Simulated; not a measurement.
# Ge2Hf2O8, r2SCAN: a self-consistent calculation at fixed positions

Program: an electronic-structure code (development build), plane waves with its own PAW datasets. The cell is strained, with displaced atoms. It was generated, and needn't be a real material.

## Input

Lengths are in Å, energies in eV and positions fractional. Keys for the starting density, mixing and convergence are left out.

```yaml
crystal:
  lattice:
    - [0.043105, 5.085869, 0.078234]
    - [4.729997, 0.043105, -0.028586]
    - [2.417409, 2.480033, -5.230494]
  atoms:
    - { symbol: Ge, position: [0.999147, 0.978054, 0.011934] }
    - { symbol: Ge, position: [0.769116, 0.245187, 0.486738] }
    - { symbol: Hf, position: [0.505669, 0.491083, 0.005465] }
    - { symbol: Hf, position: [0.247158, 0.747975, 0.501183] }
    - { symbol: O, position: [0.25685, 0.356427, 0.822659] }
    - { symbol: O, position: [0.09596, 0.151154, 0.337516] }
    - { symbol: O, position: [0.914424, 0.810429, 0.841099] }
    - { symbol: O, position: [0.559939, 0.511316, 0.3266] }
    - { symbol: O, position: [0.494973, 0.912991, 0.664539] }
    - { symbol: O, position: [0.653121, 0.085248, 0.170433] }
    - { symbol: O, position: [0.843647, 0.432942, 0.666884] }
    - { symbol: O, position: [0.180831, 0.739844, 0.169348] }
kpoints:
  mp_grid: { grid: [4, 4, 4], shift: [0.5, 0.5, 0.5] }
magnetization:
  spin_polarized: false
scf:
  occupations: { method: fermi_dirac, width: 0.1451 }
  lower_state_search: "off"
hamiltonian:
  pseudopotentials: { kind: paw }
  xc: r2scan
basis:
  ecutwfc: 500
```

## Result

- Free energy: -44632.8046 eV per cell, -3719.4004 eV per atom (its zero depends on the PAW datasets)
- Energy extrapolated to zero smearing: -44632.8046 eV per cell
- Valence electrons: 128
- k-points at the start of the run: 32
- Spin: not polarised

Electrons near each atom are the smooth valence density's integral over a sphere (radii in Å: Ge 1.40, Hf 1.40, O 0.95). The spheres may overlap, only waves up to 11 Å⁻¹ are summed, and the values aren't ionic charges.

| Atom | Electrons |
|---|---|
| Ge 1 | 14.68 |
| Ge 2 | 14.52 |
| Hf 3 | 23.99 |
| Hf 4 | 24.08 |
| O 5 | 5.79 |
| O 6 | 5.91 |
| O 7 | 5.87 |
| O 8 | 5.83 |
| O 9 | 5.82 |
| O 10 | 5.84 |
| O 11 | 5.80 |
| O 12 | 5.91 |

Long-wave Fourier components of the smooth valence density, as the integral over the cell of the density times exp(-iG·r), in electrons:

| h k l | d, Å | Re | Im |
|---|---|---|---|
| 0 0 1 | 5.253 | -0.29 | -2.52 |
| 1 0 0 | 4.634 | -7.48 | -8.95 |
| 1 0 1 | 4.520 | -9.49 | 10.9 |
| 0 1 1 | 4.332 | -10.1 | -8.82 |
| 0 1 0 | 4.293 | -9.19 | 9.93 |
| 1 1 1 | 3.494 | 0.08 | -0.79 |
| 1 -1 0 | 3.432 | -0.35 | -1.49 |
| 1 0 -1 | 2.928 | -5.23 | 3.97 |
| 1 1 0 | 2.926 | 51.7 | 2.06 |
| 1 -1 -1 | 2.914 | 51.1 | -3.24 |
| 1 1 2 | 2.892 | 51.3 | 0.40 |
| 1 0 2 | 2.842 | -2.35 | -1.27 |
| 1 -1 1 | 2.834 | 50.9 | -5.47 |
| 0 1 2 | 2.831 | -0.79 | 3.63 |

This state isn't known to be the ground state.
